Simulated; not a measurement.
# Ca4I2P2, PBE: a self-consistent calculation at fixed positions

Program: an electronic-structure code (development build), plane waves with its own PAW datasets. The cell is strained, with displaced atoms. It was generated, and needn't be a real material.

## Input

Lengths are in Å, energies in eV and positions fractional. Keys for the starting density, mixing and convergence are left out.

```yaml
crystal:
  lattice:
    - [6.349566, 3.745338, 0.029427]
    - [-2.182585, 3.859761, 0.045803]
    - [2.10247, 1.331099, 7.491226]
  atoms:
    - { symbol: Ca, position: [0.263095, 0.558427, 0.691011] }
    - { symbol: Ca, position: [0.784468, 0.000538, 0.661232] }
    - { symbol: Ca, position: [0.235705, 0.968329, 0.327541] }
    - { symbol: Ca, position: [0.715999, 0.524411, 0.327231] }
    - { symbol: I, position: [0.006545, 0.952836, 0.987835] }
    - { symbol: I, position: [0.483021, 0.486837, 0.993928] }
    - { symbol: P, position: [0.012074, 0.529637, 0.498431] }
    - { symbol: P, position: [0.51277, 0.994372, 0.487156] }
kpoints:
  mp_grid: { grid: [3, 4, 3], shift: [0.5, 0.0, 0.0] }
magnetization:
  spin_polarized: false
scf:
  occupations: { method: fermi_dirac, width: 0.0809 }
  lower_state_search: "off"
hamiltonian:
  pseudopotentials: { kind: paw }
  xc: pbe
basis:
  ecutwfc: 420
```

## Result

- Free energy: -23815.3640 eV per cell, -2976.9205 eV per atom (its zero depends on the PAW datasets)
- Energy extrapolated to zero smearing: -23815.3640 eV per cell
- Valence electrons: 84
- k-points at the start of the run: 19
- Spin: not polarised

Electrons near each atom are the smooth valence density's integral over a sphere (radii in Å: Ca 1.40, I 1.40, P 1.39). The spheres may overlap, only waves up to 11 Å⁻¹ are summed, and the values aren't ionic charges.

| Atom | Electrons |
|---|---|
| Ca 1 | 8.45 |
| Ca 2 | 8.46 |
| Ca 3 | 8.49 |
| Ca 4 | 8.47 |
| I 5 | 15.14 |
| I 6 | 15.13 |
| P 7 | 4.59 |
| P 8 | 4.60 |

Long-wave Fourier components of the smooth valence density, as the integral over the cell of the density times exp(-iG·r), in electrons:

| h k l | d, Å | Re | Im |
|---|---|---|---|
| 0 0 1 | 7.480 | 5.88 | 1.48 |
| 1 0 0 | 6.987 | 0.16 | -2.58 |
| 1 0 1 | 6.182 | 0.62 | -0.76 |
| 1 0 -1 | 4.448 | -0.90 | -5.34 |
| 0 1 0 | 4.433 | -0.05 | 8.71 |
| 0 1 1 | 3.849 | -2.21 | -0.03 |
| 1 0 2 | 3.846 | 1.85 | -0.75 |
| 0 1 -1 | 3.779 | -1.44 | -0.20 |
| 1 1 0 | 3.761 | 24.4 | 5.68 |
| 0 0 2 | 3.740 | 14.4 | 3.81 |
| 1 -1 0 | 3.725 | 18.8 | -3.59 |
| 1 1 1 | 3.649 | 3.26 | 8.27 |
| 2 0 1 | 3.641 | 22.2 | 3.35 |
| 1 -1 1 | 3.558 | 5.38 | -3.77 |

This state isn't known to be the ground state.
